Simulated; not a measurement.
# Co4N2, r2SCAN: a self-consistent calculation at fixed positions

Program: an electronic-structure code (development build), plane waves with its own PAW datasets. The cell is strained, with displaced atoms. It was generated, and needn't be a real material.

## Input

Lengths are in Å, energies in eV and positions fractional. Keys for the starting density, mixing and convergence are left out.

```yaml
crystal:
  lattice:
    - [2.797912, 0.000293, -0.001334]
    - [0.000473, 4.526214, 0.001054]
    - [-0.002031, 0.000994, 4.26201]
  atoms:
    - { symbol: Co, position: [0.93123, 0.290657, 0.275976] }
    - { symbol: Co, position: [0.494253, 0.208429, 0.687347] }
    - { symbol: Co, position: [0.966066, 0.644904, 0.792769] }
    - { symbol: Co, position: [0.50895, 0.796719, 0.248993] }
    - { symbol: "N", position: [0.059561, 0.969411, 0.041412] }
    - { symbol: "N", position: [0.440848, 0.468609, 0.451608] }
kpoints:
  mp_grid: { grid: [6, 4, 4], shift: [0.0, 0.0, 0.5] }
magnetization:
  spin_polarized: false
scf:
  occupations: { method: fermi_dirac }
  lower_state_search: "off"
hamiltonian:
  pseudopotentials: { kind: paw }
  xc: r2scan
basis:
  ecutwfc: 500
```

## Result

- Free energy: -21292.1153 eV per cell, -3548.6859 eV per atom (its zero depends on the PAW datasets)
- Energy extrapolated to zero smearing: -21292.0184 eV per cell
- Valence electrons: 78
- k-points at the start of the run: 48
- Spin: not polarised

Electrons near each atom are the smooth valence density's integral over a sphere (radii in Å: Co 1.39, N 1.02). The spheres may overlap, only waves up to 11 Å⁻¹ are summed, and the values aren't ionic charges.

| Atom | Electrons |
|---|---|
| Co 1 | 18.40 |
| Co 2 | 18.05 |
| Co 3 | 17.24 |
| Co 4 | 18.23 |
| N 5 | 5.22 |
| N 6 | 5.73 |

Long-wave Fourier components of the smooth valence density, as the integral over the cell of the density times exp(-iG·r), in electrons:

| h k l | d, Å | Re | Im |
|---|---|---|---|
| 0 1 0 | 4.526 | -4.69 | -2.78 |
| 0 0 1 | 4.262 | -3.91 | -3.65 |
| 0 1 1 | 3.104 | 5.13 | 5.95 |
| 0 1 -1 | 3.102 | 1.77 | 15.8 |
| 1 0 0 | 2.798 | -1.33 | 5.61 |
| 1 1 0 | 2.380 | -8.51 | -2.67 |
| 1 -1 0 | 2.380 | -11.8 | -2.39 |
| 1 0 -1 | 2.340 | 7.30 | -1.44 |
| 1 0 1 | 2.338 | 12.7 | 1.46 |
| 0 2 0 | 2.263 | -25.3 | -2.52 |
| 0 0 2 | 2.131 | -31.5 | 1.28 |
| 1 -1 -1 | 2.079 | -34.1 | -2.68 |
| 1 1 -1 | 2.079 | 32.7 | 7.40 |
| 1 1 1 | 2.078 | -34.5 | -11.4 |

This state isn't known to be the ground state. Spin polarisation was switched off, and a magnetic state may lie much lower.
